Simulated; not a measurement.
# PGaO4, r2SCAN: a self-consistent calculation at fixed positions

Program: an electronic-structure code (development build), plane waves with its own PAW datasets. The cell is a known structure type with other elements put in, at an estimated volume. It was generated, and needn't be a real material.

## Input

Lengths are in Å, energies in eV and positions fractional. Keys for the starting density, mixing and convergence are left out.

```yaml
crystal:
  lattice:
    - [0.0, 4.594275, 0.0]
    - [4.594275, 0.0, 0.0]
    - [2.297137, 2.297137, -3.521005]
  atoms:
    - { symbol: P, position: [0.0, 0.0, 0.0] }
    - { symbol: Ga, position: [0.75, 0.25, 0.5] }
    - { symbol: O, position: [0.391, 0.269, 0.738] }
    - { symbol: O, position: [0.731, 0.129, 0.262] }
    - { symbol: O, position: [0.871, 0.993, 0.738] }
    - { symbol: O, position: [0.007, 0.609, 0.262] }
kpoints:
  mp_grid: { grid: [5, 5, 5], shift: [0.0, 0.0, 0.5] }
magnetization:
  spin_polarized: false
scf:
  occupations: { method: gaussian, width: 0.086 }
  lower_state_search: "off"
hamiltonian:
  pseudopotentials: { kind: paw }
  xc: r2scan
total_charge: 2
basis:
  ecutwfc: 500
```

## Result

- Free energy: -6823.7558 eV per cell, -1137.2926 eV per atom (its zero depends on the PAW datasets)
- Energy extrapolated to zero smearing: -6823.7404 eV per cell
- Valence electrons: 40
- k-points at the start of the run: 21
- Spin: not polarised

Electrons near each atom are the smooth valence density's integral over a sphere (radii in Å: P 1.39, Ga 1.40, O 0.95). The spheres may overlap, only waves up to 11 Å⁻¹ are summed, and the values aren't ionic charges.

| Atom | Electrons |
|---|---|
| P 1 | 7.46 |
| Ga 2 | 17.74 |
| O 3 | 5.88 |
| O 4 | 5.88 |
| O 5 | 5.88 |
| O 6 | 5.88 |

Long-wave Fourier components of the smooth valence density, as its integral over the cell times exp(-iG·r), in electrons:

| h k l | d, Å | Re | Im |
|---|---|---|---|
| 0 1 1 | 3.848 | 6.04 | 15.0 |
| 1 0 1 | 3.848 | 6.04 | -15.0 |
| 0 1 0 | 3.848 | 6.04 | -15.0 |
| 1 0 0 | 3.848 | 6.04 | 15.0 |
| 0 0 1 | 3.521 | -9.12 | 0.00 |
| 1 1 1 | 3.249 | -8.36 | 0.00 |
| 1 -1 0 | 3.249 | -8.36 | 0.00 |
| 1 1 0 | 2.388 | 8.67 | 11.2 |
| 1 1 2 | 2.388 | 8.67 | -11.2 |
| 1 -1 1 | 2.388 | 8.67 | 11.2 |
| 1 -1 -1 | 2.388 | 8.67 | -11.2 |
| 0 2 1 | 2.297 | 0.28 | 0.00 |
| 2 0 1 | 2.297 | 0.28 | 0.00 |
| 0 1 2 | 2.090 | -2.54 | -4.34 |

This state isn't known to be the ground state.
